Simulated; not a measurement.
# IrMn3N, r2SCAN +U with spin-orbit coupling: a self-consistent calculation at fixed positions

Program: an electronic-structure code (development build), plane waves with its own PAW datasets. The cell is strained, with displaced atoms. It was generated, and needn't be a real material.

## Input

Lengths are in Å, energies in eV and positions fractional. Keys for the starting density, mixing and convergence are left out.

```yaml
crystal:
  lattice:
    - [4.05995, -0.063243, 0.177236]
    - [-0.063243, 3.984748, 0.047216]
    - [0.177236, 0.047216, 3.955179]
  atoms:
    - { symbol: Ir, position: [0.980099, 0.991738, 0.989989], spin: 1, spin_axis: [0.04476, 0.01192, 0.99893] }
    - { symbol: Mn, position: [0.020219, 0.517442, 0.531284], spin: 4.5, spin_axis: [0.04476, 0.01192, 0.99893] }
    - { symbol: Mn, position: [0.49539, 0.02257, 0.493368], spin: 4.5, spin_axis: [0.04476, 0.01192, 0.99893] }
    - { symbol: Mn, position: [0.533481, 0.476833, 0.977456], spin: 4.5, spin_axis: [0.04476, 0.01192, 0.99893] }
    - { symbol: "N", position: [0.503893, 0.493961, 0.48117] }
kpoints:
  mp_grid: { grid: [5, 5, 5], shift: [0.0, 0.5, 0.5] }
magnetization:
  noncollinear: true
  spin_orbit: true
scf:
  occupations: { method: fermi_dirac }
hamiltonian:
  pseudopotentials: { kind: paw_fr }
  xc: r2scan
  hubbard:
    projectors: all-electron-ortho-atomic
    sites:
      - { species: Ir, l: d, u_eff: 3.87 }
      - { species: Mn, l: d, u_eff: 3.26 }
basis:
  ecutwfc: 500
```

## Result

- Free energy: -24012.7902 eV per cell, -4802.5580 eV per atom (its zero depends on the PAW datasets)
- Energy extrapolated to zero smearing: -24012.7689 eV per cell
- Valence electrons: 67
- k-points at the start of the run: 125
- Spin: spinor wavefunctions
- Total spin moment of the cell: about (0.2, 0.1, 4.5) μB

Electrons near each atom are the smooth valence density's integral over a sphere (radii in Å: Ir 1.40, Mn 1.40, N 1.02). The spheres may overlap, only waves up to 11 Å⁻¹ are summed, and the values aren't ionic charges. The spin moments are the program's own, under a smooth weight round each atom that overlaps its neighbours', so an atom can show some of a neighbour's spin and they needn't add up to the total.

| Atom | Electrons | Spin moment (x, y, z), μB |
|---|---|---|
| Ir 1 | 16.19 | 0.01, 0.00, 0.18 |
| Mn 2 | 14.57 | 0.18, 0.05, 3.92 |
| Mn 3 | 14.69 | 0.17, 0.05, 3.88 |
| Mn 4 | 14.70 | -0.17, -0.04, -3.80 |
| N 5 | 5.21 | 0.01, 0.00, 0.24 |

Eigenvalues of the Hubbard occupation matrices (spin and orbital together):

- Ir 1 5d: 0.74 0.84 0.84 0.87 0.87 0.89 0.91 0.92 0.93 0.94
- Mn 2 3d: 0.06 0.07 0.08 0.09 0.21 0.90 0.97 0.98 0.99 0.99
- Mn 3 3d: 0.06 0.07 0.08 0.09 0.24 0.86 0.97 0.98 0.99 0.99
- Mn 4 3d: 0.06 0.08 0.08 0.09 0.26 0.88 0.97 0.98 0.98 0.99

Long-wave Fourier components of the smooth valence density, as its integral over the cell times exp(-iG·r), in electrons:

| h k l | d, Å | Re | Im |
|---|---|---|---|
| 1 0 0 | 4.046 | -3.23 | 2.35 |
| 0 1 0 | 3.982 | -3.26 | -1.61 |
| 0 0 1 | 3.943 | -3.18 | 3.84 |
| 1 0 1 | 2.958 | 3.46 | 6.92 |
| 1 -1 0 | 2.886 | 2.45 | -4.57 |
| 0 1 1 | 2.839 | 2.73 | -3.22 |
| 1 1 0 | 2.792 | 2.91 | 4.50 |
| 0 1 -1 | 2.766 | 2.77 | 2.25 |
| 1 0 -1 | 2.706 | 3.08 | 2.65 |
| 1 -1 1 | 2.380 | 30.5 | -0.99 |
| 1 1 1 | 2.369 | 30.0 | -2.21 |
| 1 -1 -1 | 2.281 | 28.7 | -0.90 |
| 1 1 -1 | 2.198 | 28.5 | -2.27 |
| 2 0 0 | 2.023 | 29.8 | -3.24 |

This state isn't known to be the ground state.
